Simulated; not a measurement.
# Hf4CuSn4, r2SCAN: a self-consistent calculation at fixed positions

Program: an electronic-structure code (development build), plane waves with its own PAW datasets. The cell is a known structure type with other elements put in, at an estimated volume. It was generated, and needn't be a real material.

## Input

Lengths are in Å, energies in eV and positions fractional. Keys for the starting density, mixing and convergence are left out.

```yaml
crystal:
  lattice:
    - [0.0, 4.044638, 0.0]
    - [5.228378, -2.022319, 0.0]
    - [-2.049619, 2.022319, -8.775489]
  atoms:
    - { symbol: Hf, position: [0.10824, 0.83548, 0.619] }
    - { symbol: Hf, position: [0.89176, 0.16452, 0.381] }
    - { symbol: Hf, position: [0.75394, 0.34985, 0.84197] }
    - { symbol: Hf, position: [0.24606, 0.65015, 0.15803] }
    - { symbol: Cu, position: [0.0, 0.0, 0.0] }
    - { symbol: Sn, position: [0.384, 0.3815, 0.6135] }
    - { symbol: Sn, position: [0.616, 0.6185, 0.3865] }
    - { symbol: Sn, position: [0.4622, 0.7747, 0.8503] }
    - { symbol: Sn, position: [0.5378, 0.2253, 0.1497] }
kpoints:
  mp_grid: { grid: [5, 4, 2], shift: [0.0, 0.0, 0.0] }
magnetization:
  spin_polarized: false
scf:
  occupations: { method: gaussian, width: 0.1239 }
  lower_state_search: "off"
hamiltonian:
  pseudopotentials: { kind: paw }
  xc: r2scan
basis:
  ecutwfc: 500
```

## Result

- Free energy: -93719.0815 eV per cell, -10413.2313 eV per atom (its zero depends on the PAW datasets)
- Energy extrapolated to zero smearing: -93719.0675 eV per cell
- Valence electrons: 179
- k-points at the start of the run: 22
- Spin: not polarised

Electrons near each atom are the smooth valence density's integral over a sphere (radii in Å: Hf 1.40, Cu 1.40, Sn 1.40). The spheres may overlap, only waves up to 11 Å⁻¹ are summed, and the values aren't ionic charges.

| Atom | Electrons |
|---|---|
| Hf 1 | 23.89 |
| Hf 2 | 23.89 |
| Hf 3 | 23.85 |
| Hf 4 | 23.85 |
| Cu 5 | 18.67 |
| Sn 6 | 12.73 |
| Sn 7 | 12.73 |
| Sn 8 | 12.68 |
| Sn 9 | 12.68 |

Long-wave Fourier components of the smooth valence density, as its integral over the cell times exp(-iG·r), in electrons:

| h k l | d, Å | Re | Im |
|---|---|---|---|
| 0 0 1 | 8.775 | 4.84 | 0.00 |
| 0 1 0 | 5.091 | 0.78 | 0.00 |
| 0 1 -1 | 4.916 | 4.66 | 0.00 |
| 0 0 2 | 4.388 | -0.64 | 0.00 |
| 0 1 1 | 4.024 | -2.40 | 0.00 |
| 0 1 -2 | 3.775 | -8.00 | 0.00 |
| 1 0 0 | 3.740 | 14.4 | 0.00 |
| 1 -1 1 | 3.740 | 14.4 | 0.00 |
| 1 0 1 | 3.614 | -9.98 | 0.00 |
| 1 -1 0 | 3.614 | -9.99 | 0.00 |
| 1 0 -1 | 3.291 | -1.39 | 0.00 |
| 1 -1 2 | 3.291 | -1.39 | 0.00 |
| 1 0 2 | 3.048 | -41.6 | 0.00 |
| 1 -1 -1 | 3.048 | -41.6 | 0.00 |

This state isn't known to be the ground state.
